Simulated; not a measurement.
# Rh, r2SCAN +U: a self-consistent calculation at fixed positions

Program: an electronic-structure code (development build), plane waves with its own PAW datasets. The system is an isolated atom, molecule or cluster in a periodic box.

## Input

Lengths are in Å, energies in eV and positions fractional. Keys for the starting density, mixing and convergence are left out.

```yaml
crystal:
  lattice:
    - [11.79509, 0.0, 0.0]
    - [0.0, 11.422331, 0.0]
    - [0.0, 0.0, 10.246176]
  atoms:
    - { symbol: Rh, position: [0.311259, 0.417106, 0.824986] }
kpoints:
  mp_grid: { grid: [1, 1, 1], shift: [0.0, 0.0, 0.0] }
magnetization:
  spin_polarized: false
scf:
  occupations: { method: cold, width: 0.0805 }
  lower_state_search: "off"
hamiltonian:
  pseudopotentials: { kind: paw }
  xc: r2scan
  hubbard:
    projectors: all-electron-ortho-atomic
    sites: [{ species: Rh, l: d, u_eff: 3.9 }]
basis:
  ecutwfc: 500
```

## Result

- Free energy: -6407.3097 eV per cell, -6407.3097 eV per atom (its zero depends on the PAW datasets)
- Energy extrapolated to zero smearing: -6407.3009 eV per cell
- Valence electrons: 17
- k-points at the start of the run: 1
- Spin: not polarised

Electrons near each atom are the smooth valence density's integral over a sphere (radii in Å: Rh 1.40). The spheres may overlap, only waves up to 11 Å⁻¹ are summed, and the values aren't ionic charges.

| Atom | Electrons |
|---|---|
| Rh 1 | 15.88 |

Eigenvalues of the Hubbard occupation matrices (for one spin):

- Rh 1 4d: 0.50 0.99 1.00 1.00 1.00

Long-wave Fourier components of the smooth valence density, as its integral over the cell times exp(-iG·r), in electrons:

| h k l | d, Å | Re | Im |
|---|---|---|---|
| 1 0 0 | 11.795 | -6.17 | -15.2 |
| 0 1 0 | 11.422 | -14.2 | -8.18 |
| 0 0 1 | 10.246 | 7.39 | 14.5 |
| 1 1 0 | 8.205 | -2.16 | 15.8 |
| 1 -1 0 | 8.205 | 12.5 | 9.81 |
| 1 0 1 | 7.735 | 10.3 | -11.9 |
| 1 0 -1 | 7.735 | -15.7 | -1.36 |
| 0 1 1 | 7.627 | 0.78 | -15.7 |
| 0 1 -1 | 7.627 | -13.2 | 8.62 |
| 1 1 1 | 6.405 | -14.4 | 5.02 |
| 1 1 -1 | 6.405 | 12.5 | 8.71 |
| 1 -1 1 | 6.405 | -2.94 | 15.0 |
| 1 -1 -1 | 6.405 | 13.8 | -6.43 |
| 2 0 0 | 5.897 | -10.7 | 10.4 |

A later search on this cell and these settings reached a state 10 meV per atom lower, so the state above isn't the ground state.
